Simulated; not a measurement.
# S4TbBi2I, r2SCAN: a self-consistent calculation at fixed positions

Program: an electronic-structure code (development build), plane waves with its own PAW datasets. The cell is a known structure type with other elements put in, at an estimated volume. It was generated, and needn't be a real material.

## Input

Lengths are in Å, energies in eV and positions fractional. Keys for the starting density, mixing and convergence are left out.

```yaml
crystal:
  lattice:
    - [4.339125, 0.0, 0.0]
    - [0.0, 4.339125, 0.0]
    - [0.0, 0.0, 10.614413]
  atoms:
    - { symbol: S, position: [0.5, 0.0, 0.855] }
    - { symbol: S, position: [0.0, 0.5, 0.855] }
    - { symbol: S, position: [0.5, 0.0, 0.145] }
    - { symbol: S, position: [0.0, 0.5, 0.145] }
    - { symbol: Tb, position: [0.0, 0.0, 0.0] }
    - { symbol: Bi, position: [0.5, 0.5, 0.7403] }
    - { symbol: Bi, position: [0.5, 0.5, 0.2597] }
    - { symbol: I, position: [0.0, 0.0, 0.5] }
kpoints:
  mp_grid: { grid: [4, 4, 2], shift: [0.5, 0.5, 0.5] }
magnetization:
  spin_polarized: false
scf:
  occupations: { method: fermi_dirac }
  lower_state_search: standard
hamiltonian:
  pseudopotentials: { kind: paw }
  xc: r2scan
basis:
  ecutwfc: 500
```

## Result

- Free energy: -45929.5205 eV per cell, -5741.1901 eV per atom (its zero depends on the PAW datasets)
- Energy extrapolated to zero smearing: -45929.5167 eV per cell
- Valence electrons: 90
- k-points at the start of the run: 16 (the crystal's symmetry wasn't imposed)
- Spin: not polarised

Electrons near each atom are the smooth valence density's integral over a sphere (radii in Å: S 1.32, Tb 1.40, Bi 1.40, I 1.40). The spheres may overlap, only waves up to 11 Å⁻¹ are summed, and the values aren't ionic charges.

| Atom | Electrons |
|---|---|
| S 1 | 5.66 |
| S 2 | 5.66 |
| S 3 | 5.66 |
| S 4 | 5.66 |
| Tb 5 | 17.06 |
| Bi 6 | 12.88 |
| Bi 7 | 12.88 |
| I 8 | 15.05 |

Long-wave Fourier components of the smooth valence density, as its integral over the cell times exp(-iG·r), in electrons:

| h k l | d, Å | Re | Im |
|---|---|---|---|
| 0 0 1 | 10.614 | 13.8 | 0.00 |
| 0 0 2 | 5.307 | 2.01 | 0.00 |
| 0 1 0 | 4.339 | 6.56 | 0.00 |
| 1 0 0 | 4.339 | 6.56 | 0.00 |
| 0 1 1 | 4.016 | 2.81 | 0.00 |
| 0 1 -1 | 4.016 | 2.81 | 0.00 |
| 1 0 1 | 4.016 | 2.82 | 0.00 |
| 1 0 -1 | 4.016 | 2.81 | 0.00 |
| 0 0 3 | 3.538 | -7.77 | 0.00 |
| 0 1 2 | 3.359 | 41.0 | 0.00 |
| 0 1 -2 | 3.359 | 41.0 | 0.00 |
| 1 0 2 | 3.359 | 41.1 | 0.00 |
| 1 0 -2 | 3.359 | 41.0 | 0.00 |
| 1 1 0 | 3.068 | 26.9 | 0.00 |

This state isn't known to be the ground state.
